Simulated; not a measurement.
# Rb2Au2Se2, a composed functional: a self-consistent calculation at fixed positions

Program: an electronic-structure code (development build), plane waves with its own PAW datasets. The cell is a known structure type with other elements put in, at an estimated volume. It was generated, and needn't be a real material.

## Input

Lengths are in Å, energies in eV and positions fractional. Keys for the starting density, mixing and convergence are left out.

```yaml
crystal:
  lattice:
    - [3.416181, 4.177734, 0.0]
    - [3.416181, -4.177734, 0.0]
    - [0.0, 0.0, -6.788109]
  atoms:
    - { symbol: Rb, position: [0.3753, 0.6247, 0.75] }
    - { symbol: Rb, position: [0.6247, 0.3753, 0.25] }
    - { symbol: Au, position: [0.0, 0.0, 0.0] }
    - { symbol: Au, position: [0.0, 0.0, 0.5] }
    - { symbol: Se, position: [0.8, 0.2, 0.75] }
    - { symbol: Se, position: [0.2, 0.8, 0.25] }
kpoints:
  mp_grid: { grid: [2, 2, 2], shift: [0, 0, 0] }
magnetization:
  spin_polarized: false
scf:
  occupations: { method: gaussian, width: 0.0142 }
hamiltonian:
  pseudopotentials: { kind: paw }
  xc:
    exchange: hjs_pbesol
    correlation: pbesol
    exx: { coeff: 0.222, omega: 0.278 }
basis:
  ecutwfc: 420
```

## Result

The hybrid ran on the mesh above. Its free energy and density were then corrected to a 4×4×3 mesh, by adding the change that a PBEsol run showed between the two meshes.

- Free energy: -43425.2903 eV per cell, -7237.5484 eV per atom (its zero depends on the PAW datasets)
- Valence electrons: 88
- k-points at the start of the run: 6
- Spin: not polarised

Electrons near each atom are the smooth valence density's integral over a sphere (radii in Å: Rb 1.40, Au 1.40, Se 1.40). The spheres may overlap, only waves up to 11 Å⁻¹ are summed, and the values aren't ionic charges.

| Atom | Electrons |
|---|---|
| Rb 1 | 7.45 |
| Rb 2 | 7.45 |
| Au 3 | 17.96 |
| Au 4 | 17.96 |
| Se 5 | 15.25 |
| Se 6 | 15.25 |

Long-wave Fourier components of the smooth valence density, as its integral over the cell times exp(-iG·r), in electrons:

| h k l | d, Å | Re | Im |
|---|---|---|---|
| 0 1 0 | 5.289 | 31.5 | 0.00 |
| 1 0 0 | 5.289 | 31.5 | 0.00 |
| 1 -1 0 | 4.178 | 8.21 | 0.00 |
| 0 1 1 | 4.172 | 16.5 | 0.00 |
| 0 1 -1 | 4.172 | -16.5 | 0.00 |
| 1 0 1 | 4.172 | -16.5 | 0.00 |
| 1 0 -1 | 4.172 | 16.5 | 0.00 |
| 1 -1 1 | 3.558 | -24.1 | 0.00 |
| 1 -1 -1 | 3.558 | 24.1 | 0.00 |
| 1 1 0 | 3.416 | 58.8 | 0.00 |
| 0 0 2 | 3.394 | -7.39 | 0.00 |
| 0 1 2 | 2.857 | 21.6 | 0.00 |
| 0 1 -2 | 2.857 | 21.6 | 0.00 |
| 1 0 2 | 2.857 | 21.6 | 0.00 |

This state isn't known to be the ground state.
